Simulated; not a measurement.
# Ge2, r2SCAN: a self-consistent calculation at fixed positions

Program: an electronic-structure code (development build), plane waves with its own PAW datasets. The cell is a known structure type with other elements put in, at an estimated volume. It was generated, and needn't be a real material.

## Input

Lengths are in Å, energies in eV and positions fractional. Keys for the starting density, mixing and convergence are left out.

```yaml
crystal:
  lattice:
    - [-0.00460774, 3.65596148, 0.00404309]
    - [3.64565094, -0.00460774, 0.00151679]
    - [1.81933092, 1.82250339, -2.88165312]
  atoms:
    - { symbol: Ge, position: [0.454329, 0.425141, 0.158725] }
    - { symbol: Ge, position: [0.94622, 0.996432, 0.997431] }
kpoints:
  mp_grid: { grid: [6, 6, 6], shift: [0.0, 0.5, 0.0] }
magnetization:
  spin_polarized: false
scf:
  occupations: { method: methfessel_paxton, width: 0.0256 }
  lower_state_search: "off"
hamiltonian:
  pseudopotentials: { kind: paw }
  xc: r2scan
basis:
  ecutwfc: 500
```

## Result

- Free energy: -8604.8776 eV per cell, -4302.4388 eV per atom (its zero depends on the PAW datasets)
- Energy extrapolated to zero smearing: -8604.8776 eV per cell
- Valence electrons: 28
- k-points at the start of the run: 108
- Spin: not polarised

Electrons near each atom are the smooth valence density's integral over a sphere (radii in Å: Ge 1.40). The spheres may overlap, only waves up to 11 Å⁻¹ are summed, and the values aren't ionic charges.

| Atom | Electrons |
|---|---|
| Ge 1 | 13.06 |
| Ge 2 | 13.06 |

Long-wave Fourier components of the smooth valence density, as its integral over the cell times exp(-iG·r), in electrons:

| h k l | d, Å | Re | Im |
|---|---|---|---|
| 1 0 0 | 3.091 | -0.15 | 0.48 |
| 1 0 1 | 3.085 | 1.77 | 9.85 |
| 0 1 0 | 3.083 | 1.07 | -4.24 |
| 0 1 1 | 3.081 | 1.33 | 5.33 |
| 0 0 1 | 2.884 | 14.6 | -7.78 |
| 1 -1 0 | 2.585 | 17.0 | 1.13 |
| 1 1 1 | 2.578 | 16.7 | 1.14 |
| 1 -1 -1 | 1.926 | 11.5 | 7.18 |
| 1 1 0 | 1.924 | 11.6 | 7.28 |
| 1 -1 1 | 1.924 | 9.35 | -4.23 |
| 1 1 2 | 1.920 | 8.82 | -3.96 |
| 2 0 1 | 1.828 | 11.3 | 1.53 |
| 0 2 1 | 1.823 | 13.4 | 0.03 |
| 1 0 -1 | 1.703 | 4.12 | -3.98 |

This state isn't known to be the ground state.
